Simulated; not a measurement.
# I2O6Li2, BLYP: a self-consistent calculation at fixed positions

Program: an electronic-structure code (development build), plane waves with its own PAW datasets. The cell is a slab in vacuum. It was generated, and needn't be a real material.

## Input

Lengths are in Å, energies in eV and positions fractional. Keys for the starting density, mixing and convergence are left out.

```yaml
crystal:
  lattice:
    - [5.169367, 0.0, 0.0]
    - [0.210597, 5.296684, 0.0]
    - [0.0, 0.0, 20.43748697]
  atoms:
    - { symbol: I, position: [0.225482, 0.67853, 0.57010119] }
    - { symbol: I, position: [0.739196, 0.701066, 0.41590241] }
    - { symbol: O, position: [0.956103, 0.406585, 0.41927196] }
    - { symbol: O, position: [0.534585, 0.573342, 0.49523101] }
    - { symbol: O, position: [0.021234, 0.389727, 0.58409759] }
    - { symbol: O, position: [0.492935, 0.104327, 0.57427911] }
    - { symbol: O, position: [0.984773, 0.875856, 0.48997943] }
    - { symbol: O, position: [0.528056, 0.082298, 0.41826255] }
    - { symbol: Li, position: [0.260704, 0.161256, 0.49209844] }
    - { symbol: Li, position: [0.766303, 0.234311, 0.49363985] }
kpoints:
  mp_grid: { grid: [4, 4, 1], shift: [0.0, 0.0, 0.0] }
magnetization:
  spin_polarized: false
scf:
  occupations: { method: cold, width: 0.1133 }
  lower_state_search: "off"
hamiltonian:
  pseudopotentials: { kind: paw }
  xc: blyp
efield:
  axis: 3
  dipole_correction: true
  amplitude: 0.01
basis:
  ecutwfc: 420
```

## Result

- Free energy: -18874.7082 eV per cell, -1887.4708 eV per atom (its zero depends on the PAW datasets)
- Energy extrapolated to zero smearing: -18874.7089 eV per cell
- Valence electrons: 76
- k-points at the start of the run: 10
- Spin: not polarised

Electrons near each atom are the smooth valence density's integral over a sphere (radii in Å: I 1.40, O 0.95, Li 1.40). The spheres may overlap, only waves up to 11 Å⁻¹ are summed, and the values aren't ionic charges.

| Atom | Electrons |
|---|---|
| I 1 | 14.91 |
| I 2 | 15.12 |
| O 3 | 5.61 |
| O 4 | 5.55 |
| O 5 | 5.51 |
| O 6 | 5.32 |
| O 7 | 5.51 |
| O 8 | 5.44 |
| Li 9 | 2.93 |
| Li 10 | 3.07 |

Long-wave Fourier components of the smooth valence density, as the integral over the cell of the density times exp(-iG·r), in electrons:

| h k l | d, Å | Re | Im |
|---|---|---|---|
| 0 0 1 | 20.438 | -68.3 | -2.25 |
| 0 0 2 | 10.219 | 47.8 | 3.37 |
| 0 0 3 | 6.812 | -21.1 | -2.85 |
| 0 1 0 | 5.297 | -9.03 | 14.3 |
| 1 0 0 | 5.165 | 0.95 | 3.38 |
| 0 1 1 | 5.127 | 9.65 | -13.7 |
| 0 1 -1 | 5.127 | 5.93 | -11.9 |
| 0 0 4 | 5.109 | -3.75 | 1.02 |
| 1 0 1 | 5.008 | 13.2 | -1.12 |
| 1 0 -1 | 5.008 | -14.7 | -4.08 |
| 0 1 2 | 4.702 | -7.27 | 10.6 |
| 0 1 -2 | 4.702 | -1.73 | 7.36 |
| 1 0 2 | 4.610 | -23.6 | -1.69 |
| 1 0 -2 | 4.610 | 24.2 | 2.99 |

This state isn't known to be the ground state.
